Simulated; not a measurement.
# C2B4Li4, a composed functional: a self-consistent calculation at fixed positions

Program: an electronic-structure code (development build), plane waves with its own PAW datasets. The cell is strained, with displaced atoms. It was generated, and needn't be a real material.

## Input

Lengths are in Å, energies in eV and positions fractional. Keys for the starting density, mixing and convergence are left out.

```yaml
crystal:
  lattice:
    - [4.14825, 0.003198, -0.021535]
    - [0.003198, 3.978715, -0.026325]
    - [-0.036971, -0.045194, 7.143395]
  atoms:
    - { symbol: C, position: [0.005933, 0.442621, 0.208415] }
    - { symbol: C, position: [0.561926, 0.051277, 0.782504] }
    - { symbol: B, position: [0.257024, 0.434369, 0.046878] }
    - { symbol: B, position: [0.487853, 0.726729, 0.934281] }
    - { symbol: B, position: [0.749639, 0.492725, 0.035778] }
    - { symbol: B, position: [0.515159, 0.302474, 0.930642] }
    - { symbol: Li, position: [0.965659, 0.98696, 0.505934] }
    - { symbol: Li, position: [0.536108, 0.499409, 0.498417] }
    - { symbol: Li, position: [0.444306, 0.041014, 0.235363] }
    - { symbol: Li, position: [0.984712, 0.481034, 0.783157] }
kpoints:
  mp_grid: { grid: [4, 5, 3], shift: [0.0, 0.0, 0.0] }
magnetization:
  spin_polarized: false
scf:
  occupations: { method: fermi_dirac }
  lower_state_search: "off"
hamiltonian:
  pseudopotentials: { kind: paw }
  xc: { exchange: r2scan, correlation: pbe }
basis:
  ecutwfc: 500
```

## Result

- Free energy: -1944.1599 eV per cell, -194.4160 eV per atom (its zero depends on the PAW datasets)
- Energy extrapolated to zero smearing: -1944.1334 eV per cell
- Valence electrons: 32
- k-points at the start of the run: 31
- Spin: not polarised

Electrons near each atom are the smooth valence density's integral over a sphere (radii in Å: C 1.06, B 1.15, Li 1.40). The spheres may overlap, only waves up to 11 Å⁻¹ are summed, and the values aren't ionic charges.

| Atom | Electrons |
|---|---|
| C 1 | 3.78 |
| C 2 | 3.83 |
| B 3 | 3.72 |
| B 4 | 3.43 |
| B 5 | 3.74 |
| B 6 | 4.46 |
| Li 7 | 2.49 |
| Li 8 | 2.41 |
| Li 9 | 2.71 |
| Li 10 | 2.96 |

Long-wave Fourier components of the smooth valence density, as its integral over the cell times exp(-iG·r), in electrons:

| h k l | d, Å | Re | Im |
|---|---|---|---|
| 0 0 1 | 7.143 | 7.23 | 0.90 |
| 1 0 0 | 4.148 | -3.73 | 1.53 |
| 0 1 0 | 3.978 | -4.55 | -3.53 |
| 1 0 -1 | 3.603 | -0.73 | 2.25 |
| 0 0 2 | 3.571 | 0.47 | 0.89 |
| 1 0 1 | 3.571 | -5.15 | -3.44 |
| 0 1 -1 | 3.495 | -3.81 | -3.18 |
| 0 1 1 | 3.457 | -4.83 | 0.50 |
| 1 1 0 | 2.873 | -3.39 | 0.29 |
| 1 -1 0 | 2.869 | -3.03 | -0.32 |
| 1 0 -2 | 2.720 | -1.12 | 3.00 |
| 1 0 2 | 2.693 | -2.39 | -1.71 |
| 1 1 -1 | 2.681 | -2.39 | -1.11 |
| 0 1 -2 | 2.675 | -2.23 | 0.71 |

This state isn't known to be the ground state.
